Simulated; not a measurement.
# B2C4N2, PBE: a self-consistent calculation at fixed positions

Program: an electronic-structure code (development build), plane waves with its own PAW datasets. The cell is strained, with displaced atoms. It was generated, and needn't be a real material.

## Input

Lengths are in Å, energies in eV and positions fractional. Keys for the starting density, mixing and convergence are left out.

```yaml
crystal:
  lattice:
    - [2.564396, -0.000361, -0.001428]
    - [-0.000715, 5.080753, -0.005477]
    - [-0.002026, -0.003925, 3.646216]
  atoms:
    - { symbol: B, position: [0.489622, 0.001417, 0.102748] }
    - { symbol: B, position: [0.470031, 0.503306, 0.136159] }
    - { symbol: C, position: [0.98614, 0.994869, 0.862277] }
    - { symbol: C, position: [0.991119, 0.485468, 0.866357] }
    - { symbol: C, position: [0.004234, 0.246923, 0.636108] }
    - { symbol: C, position: [0.987389, 0.752441, 0.623813] }
    - { symbol: "N", position: [0.492888, 0.244667, 0.362725] }
    - { symbol: "N", position: [0.505971, 0.760609, 0.378911] }
kpoints:
  mp_grid: { grid: [7, 4, 5], shift: [0.5, 0.5, 0.0] }
magnetization:
  spin_polarized: false
scf:
  occupations: { method: fermi_dirac, width: 0.0186 }
hamiltonian:
  pseudopotentials: { kind: paw }
  xc: pbe
basis:
  ecutwfc: 420
```

## Result

- Free energy: -2083.8620 eV per cell, -260.4827 eV per atom (its zero depends on the PAW datasets)
- Energy extrapolated to zero smearing: -2083.8620 eV per cell
- Valence electrons: 32
- k-points at the start of the run: 70
- Spin: not polarised

Electrons near each atom are the smooth valence density's integral over a sphere (radii in Å: B 1.15, C 1.06, N 1.02). The spheres may overlap, only waves up to 11 Å⁻¹ are summed, and the values aren't ionic charges.

| Atom | Electrons |
|---|---|
| B 1 | 4.35 |
| B 2 | 4.17 |
| C 3 | 4.81 |
| C 4 | 4.63 |
| C 5 | 4.48 |
| C 6 | 4.48 |
| N 7 | 5.34 |
| N 8 | 5.40 |

Long-wave Fourier components of the smooth valence density, as the integral over the cell of the density times exp(-iG·r), in electrons:

| h k l | d, Å | Re | Im |
|---|---|---|---|
| 0 1 0 | 5.081 | 0.56 | -0.19 |
| 0 0 1 | 3.646 | -2.34 | 0.31 |
| 0 1 -1 | 2.965 | -0.11 | -0.51 |
| 0 1 1 | 2.959 | -0.14 | -0.36 |
| 1 0 0 | 2.564 | -0.22 | 0.10 |
| 0 2 0 | 2.540 | -3.01 | 0.62 |
| 1 -1 0 | 2.290 | 0.17 | 0.26 |
| 1 1 0 | 2.289 | -0.55 | 0.05 |
| 1 0 -1 | 2.099 | 2.63 | -8.42 |
| 1 0 1 | 2.096 | 1.96 | 8.35 |
| 0 2 -1 | 2.087 | 8.00 | -2.51 |
| 0 2 1 | 2.082 | 7.61 | 2.74 |
| 1 1 -1 | 1.940 | -0.03 | -0.08 |
| 1 -1 -1 | 1.939 | 0.06 | -0.09 |

This state isn't known to be the ground state.
